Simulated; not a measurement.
# Co4Sb4Se4, PBE with spin-orbit coupling: a self-consistent calculation at fixed positions

Program: an electronic-structure code (development build), plane waves with its own PAW datasets. The cell is a known structure type with other elements put in, then strained and with its atoms displaced. It was generated, and needn't be a real material.

## Input

Lengths are in Å, energies in eV and positions fractional. Keys for the starting density, mixing and convergence are left out.

```yaml
crystal:
  lattice:
    - [6.123164, -0.018749, 0.008373]
    - [-0.018732, 6.043606, -0.013925]
    - [0.008336, -0.013875, 6.088288]
  atoms:
    - { symbol: Co, position: [0.013824, 0.240374, 0.002284] }
    - { symbol: Co, position: [0.986396, 0.730365, 0.530248] }
    - { symbol: Co, position: [0.45688, 0.230397, 0.518626] }
    - { symbol: Co, position: [0.511451, 0.730243, 0.992611] }
    - { symbol: Sb, position: [0.384659, 0.662927, 0.396012] }
    - { symbol: Sb, position: [0.625924, 0.364716, 0.87302] }
    - { symbol: Sb, position: [0.093624, 0.637855, 0.878273] }
    - { symbol: Sb, position: [0.890549, 0.38845, 0.401308] }
    - { symbol: Se, position: [0.621546, 0.871838, 0.619801] }
    - { symbol: Se, position: [0.39077, 0.165596, 0.122637] }
    - { symbol: Se, position: [0.875762, 0.876095, 0.142612] }
    - { symbol: Se, position: [0.121713, 0.183476, 0.620678] }
kpoints:
  mp_grid: { grid: [3, 3, 3], shift: [0.5, 0.0, 0.5] }
magnetization:
  noncollinear: true
  spin_orbit: true
scf:
  occupations: { method: fermi_dirac }
hamiltonian:
  pseudopotentials: { kind: paw_fr }
  xc: pbe
basis:
  ecutwfc: 420
```

## Result

- Free energy: -68329.9324 eV per cell, -5694.1610 eV per atom (its zero depends on the PAW datasets)
- Energy extrapolated to zero smearing: -68329.8834 eV per cell
- Valence electrons: 192
- k-points at the start of the run: 14
- Spin: spinor wavefunctions, with every site's spin moment under 0.01 μB

Electrons near each atom are the smooth valence density's integral over a sphere (radii in Å: Co 1.39, Sb 1.40, Se 1.40). The spheres may overlap, only waves up to 11 Å⁻¹ are summed, and the values aren't ionic charges.

| Atom | Electrons |
|---|---|
| Co 1 | 16.77 |
| Co 2 | 17.09 |
| Co 3 | 16.96 |
| Co 4 | 16.68 |
| Sb 5 | 13.24 |
| Sb 6 | 13.35 |
| Sb 7 | 13.30 |
| Sb 8 | 13.39 |
| Se 9 | 15.24 |
| Se 10 | 15.13 |
| Se 11 | 15.07 |
| Se 12 | 15.40 |

Long-wave Fourier components of the smooth valence density, as its integral over the cell times exp(-iG·r), in electrons:

| h k l | d, Å | Re | Im |
|---|---|---|---|
| 1 0 0 | 6.123 | 1.55 | -0.48 |
| 0 0 1 | 6.088 | -3.62 | 6.59 |
| 0 1 0 | 6.043 | -1.13 | -2.35 |
| 1 0 1 | 4.323 | -1.08 | 4.34 |
| 1 -1 0 | 4.314 | 8.77 | 1.71 |
| 1 0 -1 | 4.311 | -0.75 | 2.48 |
| 0 1 -1 | 4.299 | -0.51 | 2.12 |
| 1 1 0 | 4.288 | -19.0 | 0.84 |
| 0 1 1 | 4.279 | 1.24 | -5.98 |
| 1 -1 1 | 3.529 | 5.48 | 13.2 |
| 1 -1 -1 | 3.512 | 6.65 | 19.4 |
| 1 1 -1 | 3.508 | 10.2 | -13.2 |
| 1 1 1 | 3.504 | 13.9 | -18.7 |
| 2 0 0 | 3.062 | 58.2 | 5.01 |

This state isn't known to be the ground state.
